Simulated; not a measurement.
# IrZr, PBE: a self-consistent calculation at fixed positions

Program: an electronic-structure code (development build), plane waves with its own PAW datasets. The cell is a known structure type with other elements put in, at an estimated volume. It was generated, and needn't be a real material.

## Input

Lengths are in Å, energies in eV and positions fractional. Keys for the starting density, mixing and convergence are left out.

```yaml
crystal:
  lattice:
    - [3.231003, 0.0, 0.0]
    - [0.0, 3.231003, 0.0]
    - [0.0, 0.0, 3.231003]
  atoms:
    - { symbol: Ir, position: [0.0, 0.0, 0.0] }
    - { symbol: Zr, position: [0.5, 0.5, 0.5] }
kpoints:
  mp_grid: { grid: [6, 6, 6], shift: [0.0, 0.0, 0.0] }
magnetization:
  spin_polarized: false
scf:
  occupations: { method: fermi_dirac }
  lower_state_search: "off"
hamiltonian:
  pseudopotentials: { kind: paw }
  xc: pbe
basis:
  ecutwfc: 420
```

## Result

- Free energy: -16120.6372 eV per cell, -8060.3186 eV per atom (its zero depends on the PAW datasets)
- Energy extrapolated to zero smearing: -16120.6102 eV per cell
- Valence electrons: 29
- k-points at the start of the run: 20
- Spin: not polarised

Electrons near each atom are the smooth valence density's integral over a sphere (radii in Å: Ir 1.40, Zr 1.40). The spheres may overlap, only waves up to 11 Å⁻¹ are summed, and the values aren't ionic charges.

| Atom | Electrons |
|---|---|
| Ir 1 | 16.16 |
| Zr 2 | 10.28 |

Long-wave Fourier components of the smooth valence density, as its integral over the cell times exp(-iG·r), in electrons:

| h k l | d, Å | Re | Im |
|---|---|---|---|
| 0 0 1 | 3.231 | 4.27 | 0.00 |
| 0 1 0 | 3.231 | 4.27 | 0.00 |
| 1 0 0 | 3.231 | 4.27 | 0.00 |
| 0 1 1 | 2.285 | 11.1 | 0.00 |
| 0 1 -1 | 2.285 | 11.1 | 0.00 |
| 1 0 1 | 2.285 | 11.1 | 0.00 |
| 1 0 -1 | 2.285 | 11.1 | 0.00 |
| 1 1 0 | 2.285 | 11.1 | 0.00 |
| 1 -1 0 | 2.285 | 11.1 | 0.00 |
| 1 1 1 | 1.865 | 2.16 | 0.00 |
| 1 1 -1 | 1.865 | 2.16 | 0.00 |
| 1 -1 1 | 1.865 | 2.16 | 0.00 |
| 1 -1 -1 | 1.865 | 2.16 | 0.00 |
| 0 0 2 | 1.615 | 5.35 | 0.00 |

This state isn't known to be the ground state.
